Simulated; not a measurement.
# EuIn2Os2, PBE: a self-consistent calculation at fixed positions

Program: an electronic-structure code (development build), plane waves with its own PAW datasets. The cell is disordered. It was generated, and needn't be a real material.

## Input

Lengths are in Å, energies in eV and positions fractional. Keys for the starting density, mixing and convergence are left out.

```yaml
crystal:
  lattice:
    - [4.36001, 0.271243, -0.463332]
    - [-0.523953, 5.495371, 0.155595]
    - [1.380134, 0.473145, 5.569339]
  atoms:
    - { symbol: Eu, position: [0.984993, 0.189397, 0.63602] }
    - { symbol: In, position: [0.456699, 0.728953, 0.422773] }
    - { symbol: In, position: [0.026236, 0.928348, 0.150623] }
    - { symbol: Os, position: [0.691578, 0.661124, 0.856908] }
    - { symbol: Os, position: [0.558546, 0.271581, 0.222412] }
kpoints:
  mp_grid: { grid: [4, 4, 3], shift: [0.0, 0.0, 0.5] }
magnetization:
  spin_polarized: false
scf:
  occupations: { method: fermi_dirac }
  lower_state_search: "off"
hamiltonian:
  pseudopotentials: { kind: paw }
  xc: pbe
basis:
  ecutwfc: 420
```

## Result

- Free energy: -42719.8674 eV per cell, -8543.9735 eV per atom (its zero depends on the PAW datasets)
- Energy extrapolated to zero smearing: -42719.3866 eV per cell
- Valence electrons: 75
- k-points at the start of the run: 26
- Spin: not polarised

Electrons near each atom are the smooth valence density's integral over a sphere (radii in Å: Eu 1.40, In 1.40, Os 1.40). The spheres may overlap, only waves up to 11 Å⁻¹ are summed, and the values aren't ionic charges.

| Atom | Electrons |
|---|---|
| Eu 1 | 14.66 |
| In 2 | 11.47 |
| In 3 | 11.50 |
| Os 4 | 14.41 |
| Os 5 | 14.45 |

Long-wave Fourier components of the smooth valence density, as its integral over the cell times exp(-iG·r), in electrons:

| h k l | d, Å | Re | Im |
|---|---|---|---|
| 0 0 1 | 5.675 | -1.70 | -6.10 |
| 0 1 0 | 5.495 | 4.47 | 0.59 |
| 1 0 0 | 4.344 | -2.94 | 12.6 |
| 0 1 1 | 4.144 | -4.18 | -0.55 |
| 0 1 -1 | 3.778 | 2.00 | 11.3 |
| 1 0 1 | 3.719 | -6.10 | 19.9 |
| 1 -1 0 | 3.491 | 16.5 | 1.82 |
| 1 1 0 | 3.330 | 14.7 | -13.7 |
| 1 0 -1 | 3.231 | 7.64 | -4.34 |
| 1 1 1 | 3.107 | 14.9 | -2.70 |
| 1 -1 1 | 3.053 | -6.50 | -11.4 |
| 1 -1 -1 | 2.900 | 21.3 | -23.4 |
| 0 0 2 | 2.838 | -9.34 | -4.43 |
| 0 2 0 | 2.748 | -20.2 | -7.61 |

This state isn't known to be the ground state.
